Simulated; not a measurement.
# MgC2N2S2, PBE: a self-consistent calculation at fixed positions

Program: an electronic-structure code (development build), plane waves with its own PAW datasets. The cell is a known structure type with other elements put in, at an estimated volume. It was generated, and needn't be a real material.

## Input

Lengths are in Å, energies in eV and positions fractional. Keys for the starting density, mixing and convergence are left out.

```yaml
crystal:
  lattice:
    - [0.0, 3.859208, 0.0]
    - [5.488771, -1.929604, 0.0]
    - [1.745991, 0.0, -6.144819]
  atoms:
    - { symbol: Mg, position: [0.0, 0.0, 0.0] }
    - { symbol: C, position: [0.76443, 0.52886, 0.78138] }
    - { symbol: C, position: [0.23557, 0.47114, 0.21862] }
    - { symbol: "N", position: [0.86195, 0.7239, 0.82706] }
    - { symbol: "N", position: [0.13805, 0.2761, 0.17294] }
    - { symbol: S, position: [0.61852, 0.23704, 0.73194] }
    - { symbol: S, position: [0.38148, 0.76296, 0.26806] }
kpoints:
  mp_grid: { grid: [5, 4, 3], shift: [0.5, 0.0, 0.5] }
magnetization:
  spin_polarized: false
scf:
  occupations: { method: fermi_dirac, width: 0.0965 }
  lower_state_search: "off"
hamiltonian:
  pseudopotentials: { kind: paw }
  xc: pbe
basis:
  ecutwfc: 420
```

## Result

- Free energy: -4999.1399 eV per cell, -714.1628 eV per atom (its zero depends on the PAW datasets)
- Energy extrapolated to zero smearing: -4999.1399 eV per cell
- Valence electrons: 40
- k-points at the start of the run: 31
- Spin: not polarised

Electrons near each atom are the smooth valence density's integral over a sphere (radii in Å: Mg 1.40, C 1.06, N 1.02, S 1.32). The spheres may overlap, only waves up to 11 Å⁻¹ are summed, and the values aren't ionic charges.

| Atom | Electrons |
|---|---|
| Mg 1 | 9.09 |
| C 2 | 4.68 |
| C 3 | 4.68 |
| N 4 | 5.30 |
| N 5 | 5.30 |
| S 6 | 5.55 |
| S 7 | 5.55 |

Long-wave Fourier components of the smooth valence density, as its integral over the cell times exp(-iG·r), in electrons:

| h k l | d, Å | Re | Im |
|---|---|---|---|
| 0 0 1 | 6.145 | 13.3 | 0.00 |
| 0 1 0 | 5.280 | 1.49 | 0.00 |
| 0 1 1 | 4.688 | 6.26 | 0.00 |
| 1 0 0 | 3.625 | 8.16 | 0.00 |
| 1 -1 0 | 3.625 | 8.16 | 0.00 |
| 0 1 -1 | 3.553 | 6.91 | 0.00 |
| 1 0 1 | 3.259 | -3.44 | 0.00 |
| 1 -1 -1 | 3.259 | -3.44 | 0.00 |
| 0 0 2 | 3.072 | -6.01 | 0.00 |
| 0 1 2 | 3.041 | 4.31 | 0.00 |
| 1 0 -1 | 3.001 | 21.9 | 0.00 |
| 1 -1 1 | 3.001 | 21.9 | 0.00 |
| 0 2 1 | 2.709 | 9.15 | 0.00 |
| 0 2 0 | 2.640 | 0.15 | 0.00 |

This state isn't known to be the ground state.
